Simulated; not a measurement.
# F6CsBr, PBE: a self-consistent calculation at fixed positions

Program: an electronic-structure code (development build), plane waves with its own PAW datasets. The cell matches entry 1541189 of the Crystallography Open Database, at 1.002 times its volume per atom.

## Input

Lengths are in Å, energies in eV and positions fractional. Keys for the starting density, mixing and convergence are left out.

```yaml
crystal:
  lattice:
    - [5.229804, 0.0, 0.0]
    - [-0.592117, 5.196176, 0.0]
    - [-0.592117, -0.663426, 5.153653]
  atoms:
    - { symbol: F, position: [0.0778, 0.8089, 0.7042] }
    - { symbol: F, position: [0.7042, 0.0778, 0.8089] }
    - { symbol: F, position: [0.8089, 0.7042, 0.0778] }
    - { symbol: F, position: [0.9222, 0.1911, 0.2958] }
    - { symbol: F, position: [0.2958, 0.9222, 0.1911] }
    - { symbol: F, position: [0.1911, 0.2958, 0.9222] }
    - { symbol: Cs, position: [0.5, 0.5, 0.5] }
    - { symbol: Br, position: [0.0, 0.0, 0.0] }
kpoints:
  mp_grid: { grid: [4, 4, 4], shift: [0.5, 0.5, 0.5] }
magnetization:
  spin_polarized: false
scf:
  occupations: { method: gaussian, width: 0.0127 }
  lower_state_search: "off"
hamiltonian:
  pseudopotentials: { kind: paw }
  xc: pbe
basis:
  ecutwfc: 420
```

## Result

- Free energy: -13299.6017 eV per cell, -1662.4502 eV per atom (its zero depends on the PAW datasets)
- Energy extrapolated to zero smearing: -13299.6017 eV per cell
- Valence electrons: 58
- k-points at the start of the run: 12
- Spin: not polarised

Electrons near each atom are the smooth valence density's integral over a sphere (radii in Å: F 0.96, Cs 1.40, Br 1.40). The spheres may overlap, only waves up to 11 Å⁻¹ are summed, and the values aren't ionic charges.

| Atom | Electrons |
|---|---|
| F 1 | 6.68 |
| F 2 | 6.68 |
| F 3 | 6.68 |
| F 4 | 6.68 |
| F 5 | 6.68 |
| F 6 | 6.68 |
| Cs 7 | 6.70 |
| Br 8 | 7.48 |

Long-wave Fourier components of the smooth valence density, as its integral over the cell times exp(-iG·r), in electrons:

| h k l | d, Å | Re | Im |
|---|---|---|---|
| 0 0 1 | 5.154 | 11.1 | 0.00 |
| 0 1 0 | 5.154 | 11.1 | 0.00 |
| 1 0 0 | 5.154 | 11.1 | 0.00 |
| 0 1 -1 | 3.902 | 7.68 | 0.00 |
| 1 0 -1 | 3.902 | 7.68 | 0.00 |
| 1 -1 0 | 3.902 | 7.68 | 0.00 |
| 0 1 1 | 3.432 | 6.27 | 0.00 |
| 1 0 1 | 3.432 | 6.27 | 0.00 |
| 1 1 0 | 3.432 | 6.27 | 0.00 |
| 1 1 -1 | 3.111 | 4.52 | 0.00 |
| 1 -1 1 | 3.111 | 4.52 | 0.00 |
| 1 -1 -1 | 3.111 | 4.52 | 0.00 |
| 1 1 1 | 2.656 | -26.0 | 0.00 |
| 0 0 2 | 2.577 | -6.34 | 0.00 |

This state isn't known to be the ground state.
